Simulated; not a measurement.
# TlS2Cr, a composed functional: a self-consistent calculation at fixed positions

Program: an electronic-structure code (development build), plane waves with its own PAW datasets. The cell matches entry 1530653 of the Crystallography Open Database, at 1.018 times its volume per atom.

## Input

Lengths are in Å, energies in eV and positions fractional. Keys for the starting density, mixing and convergence are left out.

```yaml
crystal:
  lattice:
    - [1.77957559, 1.0274358, 7.35035137]
    - [-1.77957559, 1.0274358, 7.35035137]
    - [0.0, -2.05488167, 7.35035137]
  atoms:
    - { symbol: Tl, position: [0.1667, 0.1667, 0.1667] }
    - { symbol: S, position: [0.39, 0.39, 0.39] }
    - { symbol: Cr, position: [0.0, 0.0, 0.0] }
    - { symbol: S, position: [0.61, 0.61, 0.61] }
kpoints:
  mp_grid: { grid: [6, 6, 6], shift: [0.0, 0.0, 0.0] }
magnetization:
  spin_polarized: false
scf:
  occupations: { method: fermi_dirac, width: 0.012 }
  lower_state_search: "off"
hamiltonian:
  pseudopotentials: { kind: paw }
  xc: { exchange: { rpbe: 0.23, b88: 0.77 }, correlation: lyp }
basis:
  ecutwfc: 420
```

## Result

- Free energy: -16664.2224 eV per cell, -4166.0556 eV per atom (its zero depends on the PAW datasets)
- Energy extrapolated to zero smearing: -16664.2188 eV per cell
- Valence electrons: 39
- k-points at the start of the run: 32
- Spin: not polarised

Electrons near each atom are the smooth valence density's integral over a sphere (radii in Å: Tl 1.40, S 1.32, Cr 1.40). The spheres may overlap, only waves up to 11 Å⁻¹ are summed, and the values aren't ionic charges.

| Atom | Electrons |
|---|---|
| Tl 1 | 11.20 |
| S 2 | 5.41 |
| Cr 3 | 13.47 |
| S 4 | 5.41 |

Long-wave Fourier components of the smooth valence density, as its integral over the cell times exp(-iG·r), in electrons:

| h k l | d, Å | Re | Im |
|---|---|---|---|
| 1 1 1 | 7.350 | 6.55 | 0.01 |
| 2 2 2 | 3.675 | 15.0 | -0.01 |
| 1 0 0 | 3.053 | 8.77 | -6.11 |
| 0 0 1 | 3.053 | 8.77 | -6.11 |
| 0 1 0 | 3.053 | 8.77 | -6.11 |
| 1 0 1 | 2.969 | 6.89 | -5.93 |
| 0 1 1 | 2.969 | 6.89 | -5.93 |
| 1 1 0 | 2.969 | 6.89 | -5.93 |
| 2 1 1 | 2.690 | 1.63 | 5.30 |
| 1 1 2 | 2.690 | 1.63 | 5.30 |
| 1 2 1 | 2.690 | 1.63 | 5.30 |
| 2 1 2 | 2.526 | 14.6 | 4.88 |
| 2 2 1 | 2.526 | 14.6 | 4.88 |
| 1 2 2 | 2.526 | 14.6 | 4.88 |

This state isn't known to be the ground state.
